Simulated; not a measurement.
# Ge2Ca4, PBEsol with spin-orbit coupling: a self-consistent calculation at fixed positions

Program: an electronic-structure code (development build), plane waves with its own PAW datasets. The cell matches entry 1535808 of the Crystallography Open Database, at 0.988 times its volume per atom.

## Input

Lengths are in Å, energies in eV and positions fractional. Keys for the starting density, mixing and convergence are left out.

```yaml
crystal:
  lattice:
    - [2.742793, 4.750654, 0.0]
    - [-2.742793, 4.750654, 0.0]
    - [0.0, 0.0, 7.143115]
  atoms:
    - { symbol: Ge, position: [0.3333, 0.3334, 0.276] }
    - { symbol: Ge, position: [0.6666, 0.6667, 0.776] }
    - { symbol: Ca, position: [0.0, 0.0, 0.028] }
    - { symbol: Ca, position: [0.0, 0.0, 0.528] }
    - { symbol: Ca, position: [0.3333, 0.3334, 0.796] }
    - { symbol: Ca, position: [0.6666, 0.6667, 0.296] }
kpoints:
  mp_grid: { grid: [4, 4, 3], shift: [0.0, 0.0, 0.0] }
magnetization:
  noncollinear: true
  spin_orbit: true
scf:
  occupations: { method: cold, width: 0.0533 }
hamiltonian:
  pseudopotentials: { kind: paw_fr }
  xc: pbesol
basis:
  ecutwfc: 420
```

## Result

- Free energy: -15685.1202 eV per cell, -2614.1867 eV per atom (its zero depends on the PAW datasets)
- Energy extrapolated to zero smearing: -15685.1195 eV per cell
- Valence electrons: 68
- k-points at the start of the run: 17
- Spin: spinor wavefunctions, with every site's spin moment under 0.01 μB

Electrons near each atom are the smooth valence density's integral over a sphere (radii in Å: Ge 1.40, Ca 1.40). The spheres may overlap, only waves up to 11 Å⁻¹ are summed, and the values aren't ionic charges.

| Atom | Electrons |
|---|---|
| Ge 1 | 12.71 |
| Ge 2 | 12.71 |
| Ca 3 | 8.37 |
| Ca 4 | 8.37 |
| Ca 5 | 8.41 |
| Ca 6 | 8.41 |

Long-wave Fourier components of the smooth valence density, as the integral over the cell of the density times exp(-iG·r), in electrons:

| h k l | d, Å | Re | Im |
|---|---|---|---|
| 0 1 0 | 4.751 | -4.52 | 0.01 |
| 1 0 0 | 4.751 | -4.52 | -0.01 |
| 1 1 0 | 4.751 | -4.51 | 0.00 |
| 0 1 1 | 3.956 | -7.85 | -0.19 |
| 0 1 -1 | 3.956 | 7.85 | -0.20 |
| 1 0 1 | 3.956 | -7.85 | -0.20 |
| 1 0 -1 | 3.956 | 7.85 | -0.19 |
| 1 1 1 | 3.956 | 7.85 | 0.20 |
| 1 1 -1 | 3.956 | -7.85 | 0.20 |
| 0 0 2 | 3.572 | -18.9 | 9.40 |
| 0 1 2 | 2.855 | 23.3 | -9.58 |
| 0 1 -2 | 2.855 | 23.3 | 9.58 |
| 1 0 2 | 2.855 | 23.3 | -9.58 |
| 1 0 -2 | 2.855 | 23.3 | 9.58 |

This state isn't known to be the ground state.
